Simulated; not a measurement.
# WSr2O6Co, PBE: a self-consistent calculation at fixed positions

Program: an electronic-structure code (development build), plane waves with its own PAW datasets. The cell is strained, with displaced atoms. It was generated, and needn't be a real material.

## Input

Lengths are in Å, energies in eV and positions fractional. Keys for the starting density, mixing and convergence are left out.

```yaml
crystal:
  lattice:
    - [0.1019, 3.975748, 4.011078]
    - [3.890896, 0.103041, 4.009938]
    - [3.936517, 4.020228, 0.05742]
  atoms:
    - { symbol: W, position: [0.990358, 0.016626, 0.996087] }
    - { symbol: Sr, position: [0.251139, 0.255002, 0.247783] }
    - { symbol: Sr, position: [0.744101, 0.750673, 0.742146] }
    - { symbol: O, position: [0.749801, 0.257819, 0.237297] }
    - { symbol: O, position: [0.249682, 0.739132, 0.250087] }
    - { symbol: O, position: [0.260321, 0.741763, 0.747614] }
    - { symbol: O, position: [0.755587, 0.244212, 0.760598] }
    - { symbol: O, position: [0.248442, 0.248246, 0.757271] }
    - { symbol: O, position: [0.737248, 0.749216, 0.249285] }
    - { symbol: Co, position: [0.516986, 0.502595, 0.496913] }
kpoints:
  mp_grid: { grid: [4, 4, 4], shift: [0.0, 0.5, 0.5] }
magnetization:
  spin_polarized: false
scf:
  occupations: { method: fermi_dirac }
  lower_state_search: "off"
hamiltonian:
  pseudopotentials: { kind: paw }
  xc: pbe
basis:
  ecutwfc: 420
```

## Result

- Free energy: -26011.3083 eV per cell, -2601.1308 eV per atom (its zero depends on the PAW datasets)
- Energy extrapolated to zero smearing: -26011.2425 eV per cell
- Valence electrons: 87
- k-points at the start of the run: 32
- Spin: not polarised

Electrons near each atom are the smooth valence density's integral over a sphere (radii in Å: W 1.40, Sr 1.40, O 0.95, Co 1.39). The spheres may overlap, only waves up to 11 Å⁻¹ are summed, and the values aren't ionic charges.

| Atom | Electrons |
|---|---|
| W 1 | 13.33 |
| Sr 2 | 8.04 |
| Sr 3 | 8.03 |
| O 4 | 5.78 |
| O 5 | 5.69 |
| O 6 | 5.72 |
| O 7 | 5.79 |
| O 8 | 5.72 |
| O 9 | 5.72 |
| Co 10 | 17.47 |

Long-wave Fourier components of the smooth valence density, as its integral over the cell times exp(-iG·r), in electrons:

| h k l | d, Å | Re | Im |
|---|---|---|---|
| 1 1 1 | 4.639 | -3.42 | 1.33 |
| 0 0 1 | 4.550 | -3.81 | -0.07 |
| 1 0 0 | 4.479 | -5.35 | 2.05 |
| 0 1 0 | 4.478 | -5.50 | -0.69 |
| 1 1 0 | 3.981 | 21.1 | -2.58 |
| 1 0 1 | 3.944 | 21.1 | -0.09 |
| 0 1 1 | 3.860 | 21.1 | -1.28 |
| 2 1 1 | 2.822 | 18.4 | -2.57 |
| 1 1 2 | 2.812 | 18.6 | -0.66 |
| 1 2 1 | 2.791 | 18.3 | -2.22 |
| 0 1 -1 | 2.782 | 18.3 | -3.08 |
| 1 0 -1 | 2.752 | 18.2 | -1.15 |
| 1 -1 0 | 2.708 | 17.8 | 1.41 |
| 2 2 1 | 2.419 | -4.53 | 2.21 |

This state isn't known to be the ground state.
